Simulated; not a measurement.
# Be2HgSe4, r2SCAN: a self-consistent calculation at fixed positions

Program: an electronic-structure code (development build), plane waves with its own PAW datasets. The cell is a known structure type with other elements put in, then strained and with its atoms displaced. It was generated, and needn't be a real material.

## Input

Lengths are in Å, energies in eV and positions fractional. Keys for the starting density, mixing and convergence are left out.

```yaml
crystal:
  lattice:
    - [-0.017071, 5.586488, -0.037011]
    - [5.557408, -0.017071, 0.063055]
    - [2.711227, 2.819305, -5.307244]
  atoms:
    - { symbol: Be, position: [0.465236, 0.505557, 0.978877] }
    - { symbol: Hg, position: [0.028732, 0.082471, 0.959502] }
    - { symbol: Be, position: [0.746055, 0.25813, 0.499883] }
    - { symbol: Se, position: [0.409067, 0.420522, 0.752236] }
    - { symbol: Se, position: [0.556558, 0.144362, 0.279863] }
    - { symbol: Se, position: [0.891244, 0.852012, 0.691457] }
    - { symbol: Se, position: [0.138623, 0.628277, 0.262179] }
kpoints:
  mp_grid: { grid: [4, 4, 4], shift: [0.5, 0.5, 0.5] }
magnetization:
  spin_polarized: false
scf:
  occupations: { method: fermi_dirac }
  lower_state_search: "off"
hamiltonian:
  pseudopotentials: { kind: paw }
  xc: r2scan
basis:
  ecutwfc: 500
```

## Result

- Free energy: -35927.6934 eV per cell, -5132.5276 eV per atom (its zero depends on the PAW datasets)
- Energy extrapolated to zero smearing: -35927.5966 eV per cell
- Valence electrons: 88
- k-points at the start of the run: 32
- Spin: not polarised

Electrons near each atom are the smooth valence density's integral over a sphere (radii in Å: Be 1.31, Hg 1.40, Se 1.40). The spheres may overlap, only waves up to 11 Å⁻¹ are summed, and the values aren't ionic charges.

| Atom | Electrons |
|---|---|
| Be 1 | 2.29 |
| Hg 2 | 18.65 |
| Be 3 | 1.58 |
| Se 4 | 15.40 |
| Se 5 | 14.90 |
| Se 6 | 14.83 |
| Se 7 | 14.91 |

Long-wave Fourier components of the smooth valence density, as its integral over the cell times exp(-iG·r), in electrons:

| h k l | d, Å | Re | Im |
|---|---|---|---|
| 0 0 1 | 5.319 | 7.90 | 3.74 |
| 1 0 1 | 4.972 | 6.72 | -1.42 |
| 0 1 0 | 4.971 | 8.19 | -5.75 |
| 1 0 0 | 4.919 | 10.1 | -6.53 |
| 0 1 1 | 4.880 | 6.39 | -9.23 |
| 1 -1 0 | 3.951 | 15.6 | -2.81 |
| 1 1 1 | 3.928 | 15.7 | -5.65 |
| 1 -1 1 | 3.211 | 7.55 | 51.9 |
| 1 1 0 | 3.170 | 13.8 | 34.8 |
| 1 1 2 | 3.150 | 12.3 | -41.8 |
| 1 -1 -1 | 3.134 | 16.2 | -38.6 |
| 0 1 -1 | 3.020 | 8.80 | -7.88 |
| 1 0 2 | 3.011 | 21.5 | 1.10 |
| 1 0 -1 | 2.976 | 14.0 | -10.0 |

This state isn't known to be the ground state.
